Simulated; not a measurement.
# La2Co2SC, PBE with spin-orbit coupling: a self-consistent calculation at fixed positions

Program: an electronic-structure code (development build), plane waves with its own PAW datasets. The cell is a known structure type with other elements put in, then strained and with its atoms displaced. It was generated, and needn't be a real material.

## Input

Lengths are in Å, energies in eV and positions fractional. Keys for the starting density, mixing and convergence are left out.

```yaml
crystal:
  lattice:
    - [-2.186512, 3.138716, 4.688646]
    - [4.369097, 0.009043, -0.007891]
    - [2.199731, 3.244044, -4.753424]
  atoms:
    - { symbol: La, position: [0.189335, 0.663088, 0.806638] }
    - { symbol: La, position: [0.779249, 0.319334, 0.17109] }
    - { symbol: Co, position: [0.283841, 0.997686, 0.293818] }
    - { symbol: Co, position: [0.697712, 0.037824, 0.698382] }
    - { symbol: S, position: [0.506166, 0.471043, 0.497907] }
    - { symbol: C, position: [0.994046, 0.99457, 0.002774] }
kpoints:
  mp_grid: { grid: [4, 5, 4], shift: [0.5, 0.0, 0.5] }
magnetization:
  noncollinear: true
  spin_orbit: true
scf:
  occupations: { method: fermi_dirac }
hamiltonian:
  pseudopotentials: { kind: paw_fr }
  xc: pbe
basis:
  ecutwfc: 420
```

## Result

- Free energy: -23918.2525 eV per cell, -3986.3754 eV per atom (its zero depends on the PAW datasets)
- Energy extrapolated to zero smearing: -23918.1360 eV per cell
- Valence electrons: 66
- k-points at the start of the run: 40
- Spin: spinor wavefunctions, with every site's spin moment under 0.01 μB

Electrons near each atom are the smooth valence density's integral over a sphere (radii in Å: La 1.40, Co 1.39, S 1.32, C 1.06). The spheres may overlap, only waves up to 11 Å⁻¹ are summed, and the values aren't ionic charges.

| Atom | Electrons |
|---|---|
| La 1 | 8.16 |
| La 2 | 8.15 |
| Co 3 | 16.80 |
| Co 4 | 16.84 |
| S 5 | 5.25 |
| C 6 | 3.67 |

Long-wave Fourier components of the smooth valence density, as its integral over the cell times exp(-iG·r), in electrons:

| h k l | d, Å | Re | Im |
|---|---|---|---|
| 0 0 1 | 5.336 | -3.93 | 0.10 |
| 1 0 0 | 5.237 | -5.10 | 0.26 |
| 1 0 -1 | 4.716 | 27.0 | 0.65 |
| 1 -1 -1 | 3.970 | 24.8 | 5.12 |
| 0 1 0 | 3.959 | 21.8 | -4.02 |
| 0 1 1 | 3.612 | -8.91 | -0.20 |
| 1 -1 0 | 3.598 | -14.5 | -2.97 |
| 1 0 1 | 3.191 | -7.86 | -0.37 |
| 1 -1 -2 | 2.888 | 5.68 | -1.69 |
| 0 1 -1 | 2.873 | -0.93 | 1.82 |
| 2 -1 -1 | 2.849 | 2.28 | -1.81 |
| 1 1 0 | 2.848 | 6.18 | 1.47 |
| 1 0 -2 | 2.844 | -14.5 | 0.49 |
| 2 0 -1 | 2.798 | -11.7 | -0.88 |

This state isn't known to be the ground state.
